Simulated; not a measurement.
# Sc2Tl2Br8, RPBE with spin-orbit coupling: a self-consistent calculation at fixed positions

Program: an electronic-structure code (development build), plane waves with its own PAW datasets. The cell is a known structure type with other elements put in, then strained and with its atoms displaced. It was generated, and needn't be a real material.

## Input

Lengths are in Å, energies in eV and positions fractional. Keys for the starting density, mixing and convergence are left out.

```yaml
crystal:
  lattice:
    - [-0.046679, 6.166238, -0.036486]
    - [6.423685, -3.132395, 0.03987]
    - [2.077258, 0.043045, -9.803833]
  atoms:
    - { symbol: Sc, position: [0.974026, 0.512616, 0.497267] }
    - { symbol: Sc, position: [0.497005, 0.501247, 0.014415] }
    - { symbol: Tl, position: [0.217763, 0.982046, 0.757845] }
    - { symbol: Tl, position: [0.774416, 0.001813, 0.257014] }
    - { symbol: Br, position: [0.803689, 0.137875, 0.579974] }
    - { symbol: Br, position: [0.653476, 0.855953, 0.922882] }
    - { symbol: Br, position: [0.211841, 0.895928, 0.431574] }
    - { symbol: Br, position: [0.3005, 0.138359, 0.063736] }
    - { symbol: Br, position: [0.715144, 0.549649, 0.655087] }
    - { symbol: Br, position: [0.17973, 0.445593, 0.85349] }
    - { symbol: Br, position: [0.25667, 0.451758, 0.365011] }
    - { symbol: Br, position: [0.83828, 0.540258, 0.147597] }
kpoints:
  mp_grid: { grid: [4, 3, 2], shift: [0.5, 0.5, 0.0] }
magnetization:
  noncollinear: true
  spin_orbit: true
scf:
  occupations: { method: fermi_dirac, width: 0.0751 }
hamiltonian:
  pseudopotentials: { kind: paw_fr }
  xc: rpbe
basis:
  ecutwfc: 420
```

## Result

- Free energy: -49601.3783 eV per cell, -4133.4482 eV per atom (its zero depends on the PAW datasets)
- Energy extrapolated to zero smearing: -49601.3783 eV per cell
- Valence electrons: 104
- k-points at the start of the run: 12
- Spin: spinor wavefunctions, with every site's spin moment under 0.01 μB

Electrons near each atom are the smooth valence density's integral over a sphere (radii in Å: Sc 1.40, Tl 1.40, Br 1.40). The spheres may overlap, only waves up to 11 Å⁻¹ are summed, and the values aren't ionic charges.

| Atom | Electrons |
|---|---|
| Sc 1 | 9.87 |
| Sc 2 | 10.01 |
| Tl 3 | 11.10 |
| Tl 4 | 11.09 |
| Br 5 | 6.20 |
| Br 6 | 6.24 |
| Br 7 | 6.17 |
| Br 8 | 6.25 |
| Br 9 | 6.19 |
| Br 10 | 6.17 |
| Br 11 | 6.18 |
| Br 12 | 6.16 |

Long-wave Fourier components of the smooth valence density, as its integral over the cell times exp(-iG·r), in electrons:

| h k l | d, Å | Re | Im |
|---|---|---|---|
| 0 0 1 | 9.810 | 0.04 | 0.34 |
| 0 1 0 | 6.265 | -3.16 | 0.68 |
| 0 1 1 | 5.849 | -2.32 | 0.55 |
| 1 -1 0 | 5.571 | 4.62 | -0.96 |
| 1 0 0 | 5.494 | 5.66 | 0.02 |
| 1 -1 -1 | 5.019 | 10.1 | 1.70 |
| 1 0 1 | 5.012 | -9.39 | -3.02 |
| 0 0 2 | 4.905 | 4.37 | 1.04 |
| 0 1 -1 | 4.850 | 0.78 | -0.78 |
| 1 -1 1 | 4.686 | 30.8 | 1.24 |
| 1 0 -1 | 4.601 | -29.2 | -2.00 |
| 0 1 2 | 4.313 | -27.2 | 2.17 |
| 1 0 2 | 3.856 | 11.5 | -0.53 |
| 1 -1 -2 | 3.837 | 12.8 | -0.17 |

This state isn't known to be the ground state.
